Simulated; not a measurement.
# Tl2Se4Ga2, a composed functional: a self-consistent calculation at fixed positions

Program: an electronic-structure code (development build), plane waves with its own PAW datasets. The cell is a known structure type with other elements put in, at an estimated volume. It was generated, and needn't be a real material.

## Input

Lengths are in Å, energies in eV and positions fractional. Keys for the starting density, mixing and convergence are left out.

```yaml
crystal:
  lattice:
    - [0.0, 0.0, 6.462288]
    - [4.153744, -4.153744, 3.231144]
    - [4.153744, 4.153744, -3.231144]
  atoms:
    - { symbol: Tl, position: [0.25, 0.0, 0.0] }
    - { symbol: Tl, position: [0.75, 0.0, 0.0] }
    - { symbol: Se, position: [0.6667, 0.5, 0.8334] }
    - { symbol: Se, position: [0.1667, 0.1666, 0.5] }
    - { symbol: Se, position: [0.3333, 0.5, 0.1666] }
    - { symbol: Se, position: [0.8333, 0.8334, 0.5] }
    - { symbol: Ga, position: [0.75, 0.5, 0.5] }
    - { symbol: Ga, position: [0.25, 0.5, 0.5] }
kpoints:
  mp_grid: { grid: [4, 3, 3], shift: [0.0, 0.0, 0.0] }
magnetization:
  spin_polarized: false
scf:
  occupations: { method: fermi_dirac }
  lower_state_search: "off"
hamiltonian:
  pseudopotentials: { kind: paw }
  xc: { exchange: { b88: 0.73, pbe: 0.27 }, correlation: pbe }
basis:
  ecutwfc: 420
```

## Result

- Free energy: -52444.2996 eV per cell, -6555.5375 eV per atom (its zero depends on the PAW datasets)
- Energy extrapolated to zero smearing: -52444.2990 eV per cell
- Valence electrons: 116
- k-points at the start of the run: 14
- Spin: not polarised

Electrons near each atom are the smooth valence density's integral over a sphere (radii in Å: Tl 1.40, Se 1.40, Ga 1.40). The spheres may overlap, only waves up to 11 Å⁻¹ are summed, and the values aren't ionic charges.

| Atom | Electrons |
|---|---|
| Tl 1 | 11.14 |
| Tl 2 | 11.14 |
| Se 3 | 14.97 |
| Se 4 | 14.97 |
| Se 5 | 14.97 |
| Se 6 | 14.97 |
| Ga 7 | 11.95 |
| Ga 8 | 11.95 |

Long-wave Fourier components of the smooth valence density, as its integral over the cell times exp(-iG·r), in electrons:

| h k l | d, Å | Re | Im |
|---|---|---|---|
| 0 0 1 | 5.874 | -15.9 | 0.00 |
| 0 1 0 | 5.874 | -15.9 | 0.00 |
| 0 1 1 | 4.154 | 13.1 | 0.00 |
| 0 1 -1 | 4.154 | 13.1 | 0.00 |
| 2 1 -1 | 3.231 | 12.2 | 0.00 |
| 1 0 1 | 3.221 | -34.2 | 0.00 |
| 1 0 -2 | 3.221 | 34.2 | 0.00 |
| 1 1 1 | 3.221 | 34.2 | 0.00 |
| 1 1 -2 | 3.221 | -34.2 | 0.00 |
| 1 2 0 | 3.221 | -34.2 | 0.00 |
| 1 2 -1 | 3.221 | 34.2 | 0.00 |
| 1 -1 0 | 3.221 | 34.2 | 0.00 |
| 1 -1 -1 | 3.221 | -34.2 | 0.00 |
| 0 0 2 | 2.937 | 41.8 | 0.00 |

This state isn't known to be the ground state.
